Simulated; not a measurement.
# Rb2BeCrF6, B3LYP: a self-consistent calculation at fixed positions

Program: an electronic-structure code (development build), plane waves with its own PAW datasets. The cell is a known structure type with other elements put in, at an estimated volume. It was generated, and needn't be a real material.

## Input

Lengths are in Å, energies in eV and positions fractional. Keys for the starting density, mixing and convergence are left out.

```yaml
crystal:
  lattice:
    - [0.0, 4.156978, 4.156978]
    - [4.156978, 0.0, 4.156978]
    - [4.156978, 4.156978, 0.0]
  atoms:
    - { symbol: Rb, position: [0.25, 0.25, 0.25] }
    - { symbol: Rb, position: [0.75, 0.75, 0.75] }
    - { symbol: Be, position: [0.5, 0.5, 0.5] }
    - { symbol: Cr, position: [0.0, 0.0, 0.0] }
    - { symbol: F, position: [0.77, 0.23, 0.23] }
    - { symbol: F, position: [0.23, 0.77, 0.23] }
    - { symbol: F, position: [0.23, 0.77, 0.77] }
    - { symbol: F, position: [0.77, 0.23, 0.77] }
    - { symbol: F, position: [0.23, 0.23, 0.77] }
    - { symbol: F, position: [0.77, 0.77, 0.23] }
kpoints:
  mp_grid: { grid: [2, 2, 2], shift: [0, 0, 0] }
magnetization:
  spin_polarized: false
scf:
  occupations: { method: cold, width: 0.0589 }
hamiltonian:
  pseudopotentials: { kind: paw }
  xc: b3lyp
basis:
  ecutwfc: 420
```

## Result

The hybrid ran on the mesh above. Its free energy and density were then corrected to a 4×4×4 mesh, by adding the change that a BLYP run showed between the two meshes.

- Free energy: -14903.7861 eV per cell, -1490.3786 eV per atom (its zero depends on the PAW datasets)
- Valence electrons: 76
- k-points at the start of the run: 3
- Spin: not polarised

Electrons near each atom are the smooth valence density's integral over a sphere (radii in Å: Rb 1.40, Be 1.31, Cr 1.40, F 0.96). The spheres may overlap, only waves up to 11 Å⁻¹ are summed, and the values aren't ionic charges.

| Atom | Electrons |
|---|---|
| Rb 1 | 7.48 |
| Rb 2 | 7.48 |
| Be 3 | 0.83 |
| Cr 4 | 14.49 |
| F 5 | 6.75 |
| F 6 | 6.75 |
| F 7 | 6.75 |
| F 8 | 6.75 |
| F 9 | 6.75 |
| F 10 | 6.75 |

Long-wave Fourier components of the smooth valence density, as its integral over the cell times exp(-iG·r), in electrons:

| h k l | d, Å | Re | Im |
|---|---|---|---|
| 0 0 1 | 4.800 | 15.6 | 0.00 |
| 0 1 0 | 4.800 | 15.6 | 0.00 |
| 1 0 0 | 4.800 | 15.6 | 0.00 |
| 1 1 1 | 4.800 | 15.6 | 0.00 |
| 0 1 1 | 4.157 | 12.9 | 0.00 |
| 1 0 1 | 4.157 | 12.9 | 0.00 |
| 1 1 0 | 4.157 | 12.9 | 0.00 |
| 0 1 -1 | 2.939 | 7.27 | 0.00 |
| 1 0 -1 | 2.939 | 7.27 | 0.00 |
| 1 1 2 | 2.939 | 7.27 | 0.00 |
| 1 2 1 | 2.939 | 7.27 | 0.00 |
| 1 -1 0 | 2.939 | 7.27 | 0.00 |
| 2 1 1 | 2.939 | 7.27 | 0.00 |
| 0 1 2 | 2.507 | 7.04 | 0.00 |

This state isn't known to be the ground state.
